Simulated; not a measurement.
# RhH, PBE: a self-consistent calculation at fixed positions

Program: an electronic-structure code (development build), plane waves with its own PAW datasets. The cell is a known structure type with other elements put in, at an estimated volume. It was generated, and needn't be a real material.

## Input

Lengths are in Å, energies in eV and positions fractional. Keys for the starting density, mixing and convergence are left out.

```yaml
crystal:
  lattice:
    - [2.475858, 0.0, 0.0]
    - [0.0, 2.475858, 0.0]
    - [0.0, 0.0, 3.237799]
  atoms:
    - { symbol: Rh, position: [0.0, 0.0, 0.0] }
    - { symbol: H, position: [0.5, 0.5, 0.5] }
kpoints:
  mp_grid: { grid: [7, 7, 6], shift: [0.0, 0.0, 0.5] }
magnetization:
  spin_polarized: false
scf:
  occupations: { method: gaussian, width: 0.0194 }
  lower_state_search: "off"
hamiltonian:
  pseudopotentials: { kind: paw }
  xc: pbe
basis:
  ecutwfc: 420
```

## Result

- Free energy: -6416.9325 eV per cell, -3208.4663 eV per atom (its zero depends on the PAW datasets)
- Energy extrapolated to zero smearing: -6416.9323 eV per cell
- Valence electrons: 18
- k-points at the start of the run: 30
- Spin: not polarised

Electrons near each atom are the smooth valence density's integral over a sphere (radii in Å: Rh 1.40, H 0.66). The spheres may overlap, only waves up to 11 Å⁻¹ are summed, and the values aren't ionic charges.

| Atom | Electrons |
|---|---|
| Rh 1 | 16.34 |
| H 2 | 0.48 |

Long-wave Fourier components of the smooth valence density, as its integral over the cell times exp(-iG·r), in electrons:

| h k l | d, Å | Re | Im |
|---|---|---|---|
| 0 0 1 | 3.238 | 10.7 | 0.00 |
| 0 1 0 | 2.476 | 8.38 | 0.00 |
| 1 0 0 | 2.476 | 8.38 | 0.00 |
| 0 1 1 | 1.967 | 6.83 | 0.00 |
| 0 1 -1 | 1.967 | 6.83 | 0.00 |
| 1 0 1 | 1.967 | 6.83 | 0.00 |
| 1 0 -1 | 1.967 | 6.83 | 0.00 |
| 1 1 0 | 1.751 | 5.54 | 0.00 |
| 1 -1 0 | 1.751 | 5.54 | 0.00 |
| 0 0 2 | 1.619 | 4.79 | 0.00 |
| 1 1 1 | 1.540 | 3.87 | 0.00 |
| 1 1 -1 | 1.540 | 3.87 | 0.00 |
| 1 -1 1 | 1.540 | 3.87 | 0.00 |
| 1 -1 -1 | 1.540 | 3.87 | 0.00 |

This state isn't known to be the ground state.
